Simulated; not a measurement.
# NdIGa3, PBE: a self-consistent calculation at fixed positions

Program: an electronic-structure code (development build), plane waves with its own PAW datasets. The cell is a known structure type with other elements put in, then strained and with its atoms displaced. It was generated, and needn't be a real material.

## Input

Lengths are in Å, energies in eV and positions fractional. Keys for the starting density, mixing and convergence are left out.

```yaml
crystal:
  lattice:
    - [0.057562, 4.663519, -0.017153]
    - [4.640343, 0.057562, 0.009227]
    - [2.337495, 2.38184, -5.773646]
  atoms:
    - { symbol: Nd, position: [0.560017, 0.553794, 0.869532] }
    - { symbol: I, position: [0.187653, 0.195216, 0.624842] }
    - { symbol: Ga, position: [0.946967, 0.961799, 0.096984] }
    - { symbol: Ga, position: [0.814912, 0.327406, 0.355701] }
    - { symbol: Ga, position: [0.311172, 0.8244, 0.355701] }
kpoints:
  mp_grid: { grid: [4, 4, 3], shift: [0.5, 0.5, 0.5] }
magnetization:
  spin_polarized: false
scf:
  occupations: { method: fermi_dirac }
  lower_state_search: "off"
hamiltonian:
  pseudopotentials: { kind: paw }
  xc: pbe
basis:
  ecutwfc: 420
```

## Result

- Free energy: -26191.0284 eV per cell, -5238.2057 eV per atom (its zero depends on the PAW datasets)
- Energy extrapolated to zero smearing: -26190.6575 eV per cell
- Valence electrons: 70
- k-points at the start of the run: 24
- Spin: not polarised

Electrons near each atom are the smooth valence density's integral over a sphere (radii in Å: Nd 1.40, I 1.40, Ga 1.40). The spheres may overlap, only waves up to 11 Å⁻¹ are summed, and the values aren't ionic charges.

| Atom | Electrons |
|---|---|
| Nd 1 | 11.49 |
| I 2 | 15.17 |
| Ga 3 | 11.98 |
| Ga 4 | 11.91 |
| Ga 5 | 11.90 |

Long-wave Fourier components of the smooth valence density, as its integral over the cell times exp(-iG·r), in electrons:

| h k l | d, Å | Re | Im |
|---|---|---|---|
| 0 0 1 | 5.769 | -7.46 | -6.69 |
| 1 0 1 | 4.334 | 6.62 | 4.83 |
| 1 0 0 | 4.312 | 6.64 | -5.01 |
| 0 1 0 | 4.311 | 5.81 | -6.35 |
| 0 1 1 | 4.298 | 7.44 | 3.49 |
| 1 1 1 | 3.330 | 8.67 | -0.74 |
| 1 -1 0 | 3.249 | 8.42 | -0.43 |
| 1 0 2 | 2.978 | -5.47 | -16.8 |
| 0 1 -1 | 2.967 | -5.64 | 16.8 |
| 1 0 -1 | 2.956 | -6.31 | 17.3 |
| 0 1 2 | 2.955 | -6.08 | -17.2 |
| 1 1 2 | 2.887 | 14.8 | 21.2 |
| 0 0 2 | 2.885 | -1.48 | 5.32 |
| 1 1 0 | 2.881 | 16.3 | -19.4 |

This state isn't known to be the ground state.
